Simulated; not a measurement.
# Ge2Hf2O8, r2SCAN: a self-consistent calculation at fixed positions

Program: an electronic-structure code (development build), plane waves with its own PAW datasets. The cell is a slab in vacuum. It was generated, and needn't be a real material.

## Input

Lengths are in Å, energies in eV and positions fractional. Keys for the starting density, mixing and convergence are left out.

```yaml
crystal:
  lattice:
    - [4.836781, 0.0, 0.0]
    - [2.220315, -5.581121, 0.0]
    - [0.0, 0.0, 14.879923]
  atoms:
    - { symbol: Ge, position: [0.087408, 0.795927, 0.18495] }
    - { symbol: Ge, position: [0.813217, 0.36911, 0.102267] }
    - { symbol: Hf, position: [0.502149, 0.954309, 0.035023] }
    - { symbol: Hf, position: [0.380536, 0.204127, 0.258955] }
    - { symbol: O, position: [0.391328, 0.54293, 0.241973] }
    - { symbol: O, position: [0.108721, 0.294026, 0.033912] }
    - { symbol: O, position: [0.958305, 0.733391, 0.08023] }
    - { symbol: O, position: [0.633772, 0.174568, 0.135328] }
    - { symbol: O, position: [0.515177, 0.593158, 0.058226] }
    - { symbol: O, position: [0.794551, 0.850411, 0.258806] }
    - { symbol: O, position: [0.93338, 0.422514, 0.209762] }
    - { symbol: O, position: [0.26793, 0.984977, 0.156383] }
kpoints:
  mp_grid: { grid: [4, 3, 1], shift: [0.5, 0.5, 0.0] }
magnetization:
  spin_polarized: false
scf:
  occupations: { method: fermi_dirac, width: 0.0258 }
  lower_state_search: "off"
hamiltonian:
  pseudopotentials: { kind: paw }
  xc: r2scan
basis:
  ecutwfc: 500
```

## Result

- Free energy: -44621.4918 eV per cell, -3718.4577 eV per atom (its zero depends on the PAW datasets)
- Energy extrapolated to zero smearing: -44621.4918 eV per cell
- Valence electrons: 128
- k-points at the start of the run: 6
- Spin: not polarised

Electrons near each atom are the smooth valence density's integral over a sphere (radii in Å: Ge 1.40, Hf 1.40, O 0.95). The spheres may overlap, only waves up to 11 Å⁻¹ are summed, and the values aren't ionic charges.

| Atom | Electrons |
|---|---|
| Ge 1 | 14.80 |
| Ge 2 | 15.36 |
| Hf 3 | 23.79 |
| Hf 4 | 23.81 |
| O 5 | 5.69 |
| O 6 | 5.80 |
| O 7 | 5.73 |
| O 8 | 5.83 |
| O 9 | 5.80 |
| O 10 | 5.72 |
| O 11 | 5.73 |
| O 12 | 5.89 |

Long-wave Fourier components of the smooth valence density, as its integral over the cell times exp(-iG·r), in electrons:

| h k l | d, Å | Re | Im |
|---|---|---|---|
| 0 0 1 | 14.880 | 65.1 | -85.2 |
| 0 0 2 | 7.440 | -14.3 | -54.5 |
| 0 1 0 | 5.581 | 16.7 | -9.88 |
| 0 1 1 | 5.226 | 0.20 | -3.18 |
| 0 1 -1 | 5.226 | 22.9 | 9.70 |
| 0 0 3 | 4.960 | -0.65 | -1.83 |
| 1 0 0 | 4.494 | -19.9 | -8.20 |
| 0 1 2 | 4.465 | 9.59 | 9.45 |
| 0 1 -2 | 4.465 | 3.51 | 16.0 |
| 1 1 0 | 4.379 | -26.8 | 2.63 |
| 1 0 1 | 4.302 | -20.4 | 12.8 |
| 1 0 -1 | 4.302 | 0.24 | -3.11 |
| 1 1 1 | 4.201 | -0.52 | -1.43 |
| 1 1 -1 | 4.201 | -24.8 | -26.0 |

This state isn't known to be the ground state.
